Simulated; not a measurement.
# K2Sb2Mn2Zn2O2CaP2, a composed functional +U: a self-consistent calculation at fixed positions

Program: an electronic-structure code (development build), plane waves with its own PAW datasets. The cell is a stack of two films. It was generated, and needn't be a real material.

## Input

Lengths are in Å, energies in eV and positions fractional. Keys for the starting density, mixing and convergence are left out.

```yaml
crystal:
  lattice:
    - [4.960349, 0.000821, 0.002963]
    - [-0.001322, -7.996381, 0.000714]
    - [0.005705, -0.000854, 9.560101]
  atoms:
    - { symbol: K, position: [0.592389, 0.368687, 0.357529] }
    - { symbol: K, position: [0.08955, 0.055591, 0.120324] }
    - { symbol: Sb, position: [0.594937, 0.909589, 0.358699] }
    - { symbol: Sb, position: [0.081731, 0.516151, 0.119127] }
    - { symbol: Mn, position: [0.59177, 0.709574, 0.120457], spin: 4.5 }
    - { symbol: Mn, position: [0.094967, 0.706972, 0.35872], spin: -4.5 }
    - { symbol: Zn, position: [0.845493, 0.597967, 0.556762] }
    - { symbol: Zn, position: [0.848021, 0.198823, 0.885041] }
    - { symbol: O, position: [0.836589, 0.348164, 0.562441] }
    - { symbol: O, position: [0.845878, 0.44816, 0.88646] }
    - { symbol: Ca, position: [0.349605, 0.899883, 0.727429] }
    - { symbol: P, position: [0.845492, 0.152754, 0.559862] }
    - { symbol: P, position: [0.844446, 0.653787, 0.88559] }
kpoints:
  mp_grid: { grid: [4, 3, 2], shift: [0.5, 0.5, 0.0] }
magnetization:
  spin_polarized: true
scf:
  occupations: { method: fermi_dirac }
hamiltonian:
  pseudopotentials: { kind: paw }
  xc: { exchange: { pbe: 0.28, slater: 0.72 }, correlation: lyp }
  hubbard:
    projectors: all-electron-ortho-atomic
    sites: [{ species: Mn, l: d, u_eff: 4.82 }]
basis:
  ecutwfc: 420
```

## Result

- Free energy: -34133.8672 eV per cell, -2625.6821 eV per atom (its zero depends on the PAW datasets)
- Energy extrapolated to zero smearing: -34133.7683 eV per cell
- Valence electrons: 134
- k-points at the start of the run: 12
- Spin: collinear
- Total spin moment of the cell: about 0.0 μB

Electrons near each atom are the smooth valence density's integral over a sphere (radii in Å: K 1.40, Sb 1.40, Mn 1.40, Zn 1.40, O 0.95, Ca 1.40, P 1.39). The spheres may overlap, only waves up to 11 Å⁻¹ are summed, and the values aren't ionic charges. The spin moments are the program's own, from other spheres that don't overlap.

| Atom | Electrons | Spin moment, μB |
|---|---|---|
| K 1 | 7.94 | 0.00 |
| K 2 | 7.85 | 0.00 |
| Sb 3 | 13.12 | 0.02 |
| Sb 4 | 13.13 | -0.01 |
| Mn 5 | 13.86 | 4.37 |
| Mn 6 | 13.91 | -4.25 |
| Zn 7 | 11.22 | -0.01 |
| Zn 8 | 11.09 | 0.00 |
| O 9 | 5.80 | 0.01 |
| O 10 | 5.72 | 0.00 |
| Ca 11 | 8.23 | 0.00 |
| P 12 | 5.30 | 0.01 |
| P 13 | 5.07 | -0.01 |

Long-wave Fourier components of the smooth valence density, as its integral over the cell times exp(-iG·r), in electrons:

| h k l | d, Å | Re | Im |
|---|---|---|---|
| 0 0 1 | 9.560 | -1.59 | -22.3 |
| 0 1 0 | 7.996 | -14.6 | 21.7 |
| 0 1 1 | 6.134 | 17.9 | -1.69 |
| 0 1 -1 | 6.133 | -24.3 | -11.5 |
| 1 0 0 | 4.960 | 17.5 | 26.3 |
| 0 0 2 | 4.780 | 4.78 | 3.43 |
| 1 0 1 | 4.405 | -3.00 | 0.85 |
| 1 0 -1 | 4.401 | 14.7 | -12.4 |
| 1 -1 0 | 4.216 | -29.1 | -0.01 |
| 1 1 0 | 4.215 | -9.33 | -19.4 |
| 0 1 2 | 4.103 | -7.04 | 3.82 |
| 0 1 -2 | 4.103 | -20.2 | -18.4 |
| 0 2 0 | 3.998 | -2.86 | -7.74 |
| 1 -1 1 | 3.859 | 18.4 | 11.3 |

This state isn't known to be the ground state.
